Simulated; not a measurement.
# Mg4Pd4, a composed functional: a self-consistent calculation at fixed positions

Program: an electronic-structure code (development build), plane waves with its own PAW datasets. The cell is a crystal's, with a point defect. It was generated, and needn't be a real material.

## Input

Lengths are in Å, energies in eV and positions fractional. Keys for the starting density, mixing and convergence are left out.

```yaml
crystal:
  lattice:
    - [3.083928, 3.084867, -3.084506]
    - [-3.089247, 3.090142, 3.084463]
    - [3.083142, -0.002681, 3.081039]
  atoms:
    - { symbol: Mg, position: [0.991819, 0.9824, 0.077026] }
    - { symbol: Pd, position: [0.489361, 0.487574, 0.985872] }
    - { symbol: Mg, position: [0.765612, 0.251227, 0.489878] }
    - { symbol: Mg, position: [0.252662, 0.745423, 0.533711] }
    - { symbol: Mg, position: [0.230251, 0.205343, 0.467022] }
    - { symbol: Pd, position: [0.77697, 0.750754, 0.58033] }
    - { symbol: Pd, position: [0.491824, 0.019543, 0.062072] }
    - { symbol: Pd, position: [0.986162, 0.452735, 0.050467] }
kpoints:
  mp_grid: { grid: [4, 4, 4], shift: [0.5, 0.5, 0.5] }
magnetization:
  spin_polarized: false
scf:
  occupations: { method: fermi_dirac, width: 0.0623 }
  lower_state_search: "off"
hamiltonian:
  pseudopotentials: { kind: paw }
  xc: { exchange: r2scan, correlation: pbe }
basis:
  ecutwfc: 500
```

## Result

- Free energy: -35648.2205 eV per cell, -4456.0276 eV per atom (its zero depends on the PAW datasets)
- Energy extrapolated to zero smearing: -35648.2110 eV per cell
- Valence electrons: 112
- k-points at the start of the run: 32
- Spin: not polarised

Electrons near each atom are the smooth valence density's integral over a sphere (radii in Å: Mg 1.40, Pd 1.40). The spheres may overlap, only waves up to 11 Å⁻¹ are summed, and the values aren't ionic charges.

| Atom | Electrons |
|---|---|
| Mg 1 | 9.49 |
| Pd 2 | 17.53 |
| Mg 3 | 9.53 |
| Mg 4 | 9.30 |
| Mg 5 | 9.41 |
| Pd 6 | 17.53 |
| Pd 7 | 17.54 |
| Pd 8 | 17.53 |

Long-wave Fourier components of the smooth valence density, as its integral over the cell times exp(-iG·r), in electrons:

| h k l | d, Å | Re | Im |
|---|---|---|---|
| 0 1 0 | 5.044 | -4.03 | 0.45 |
| 1 0 0 | 5.038 | -2.38 | 6.51 |
| 1 -1 0 | 4.364 | 0.28 | -2.69 |
| 0 0 1 | 4.359 | 12.0 | -6.17 |
| 0 1 -1 | 3.300 | 3.20 | -3.10 |
| 1 0 -1 | 3.297 | -3.92 | -0.94 |
| 0 1 1 | 3.296 | -18.5 | -15.1 |
| 1 0 1 | 3.295 | -14.1 | -6.79 |
| 1 1 0 | 3.087 | -8.07 | -2.13 |
| 1 -1 1 | 3.085 | -6.28 | 10.9 |
| 1 -1 -1 | 3.083 | -7.28 | -7.27 |
| 1 -2 0 | 2.633 | -3.55 | -12.6 |
| 2 -1 0 | 2.630 | -1.54 | 6.26 |
| 0 2 0 | 2.522 | 5.58 | 2.60 |

This state isn't known to be the ground state.
